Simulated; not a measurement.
# Ru2Fe4S6, PBE: a self-consistent calculation at fixed positions

Program: an electronic-structure code (development build), plane waves with its own PAW datasets. The cell is a known structure type with other elements put in, at an estimated volume. It was generated, and needn't be a real material.

## Input

Lengths are in Å, energies in eV and positions fractional. Keys for the starting density, mixing and convergence are left out.

```yaml
crystal:
  lattice:
    - [4.291424, 5.221587, 0.0]
    - [4.291424, -5.221587, 0.0]
    - [0.0, 0.0, -4.942714]
  atoms:
    - { symbol: Ru, position: [0.6684, 0.3316, 0.75] }
    - { symbol: Ru, position: [0.3316, 0.6684, 0.25] }
    - { symbol: Fe, position: [0.8582, 0.8582, 0.0] }
    - { symbol: Fe, position: [0.1418, 0.1418, 0.5] }
    - { symbol: Fe, position: [0.1418, 0.1418, 0.0] }
    - { symbol: Fe, position: [0.8582, 0.8582, 0.5] }
    - { symbol: S, position: [0.1155, 0.8845, 0.75] }
    - { symbol: S, position: [0.8845, 0.1155, 0.25] }
    - { symbol: S, position: [0.6234, 0.837, 0.75] }
    - { symbol: S, position: [0.3766, 0.163, 0.25] }
    - { symbol: S, position: [0.837, 0.6234, 0.25] }
    - { symbol: S, position: [0.163, 0.3766, 0.75] }
kpoints:
  mp_grid: { grid: [3, 3, 4], shift: [0.5, 0.5, 0.5] }
magnetization:
  spin_polarized: false
scf:
  occupations: { method: fermi_dirac }
  lower_state_search: "off"
hamiltonian:
  pseudopotentials: { kind: paw }
  xc: pbe
basis:
  ecutwfc: 420
```

## Result

- Free energy: -35084.4036 eV per cell, -2923.7003 eV per atom (its zero depends on the PAW datasets)
- Energy extrapolated to zero smearing: -35084.0884 eV per cell
- Valence electrons: 132
- k-points at the start of the run: 8
- Spin: not polarised

Electrons near each atom are the smooth valence density's integral over a sphere (radii in Å: Ru 1.40, Fe 1.40, S 1.32). The spheres may overlap, only waves up to 11 Å⁻¹ are summed, and the values aren't ionic charges.

| Atom | Electrons |
|---|---|
| Ru 1 | 14.46 |
| Ru 2 | 14.46 |
| Fe 3 | 17.20 |
| Fe 4 | 17.20 |
| Fe 5 | 17.20 |
| Fe 6 | 17.20 |
| S 7 | 5.92 |
| S 8 | 5.92 |
| S 9 | 5.69 |
| S 10 | 5.69 |
| S 11 | 5.69 |
| S 12 | 5.69 |

Long-wave Fourier components of the smooth valence density, as its integral over the cell times exp(-iG·r), in electrons:

| h k l | d, Å | Re | Im |
|---|---|---|---|
| 0 1 0 | 6.631 | 28.7 | 0.00 |
| 1 0 0 | 6.631 | 28.7 | 0.00 |
| 1 -1 0 | 5.222 | 47.9 | 0.00 |
| 1 1 0 | 4.291 | 5.78 | 0.00 |
| 0 1 1 | 3.963 | 14.4 | 0.00 |
| 0 1 -1 | 3.963 | -14.4 | 0.00 |
| 1 0 1 | 3.963 | -14.4 | 0.00 |
| 1 0 -1 | 3.963 | 14.4 | 0.00 |
| 1 -1 1 | 3.590 | 12.6 | 0.00 |
| 1 -1 -1 | 3.590 | -12.6 | 0.00 |
| 0 2 0 | 3.315 | -22.9 | 0.00 |
| 2 0 0 | 3.315 | -22.9 | 0.00 |
| 1 -2 0 | 3.226 | 47.8 | 0.00 |
| 2 -1 0 | 3.226 | 47.8 | 0.00 |

This state isn't known to be the ground state.
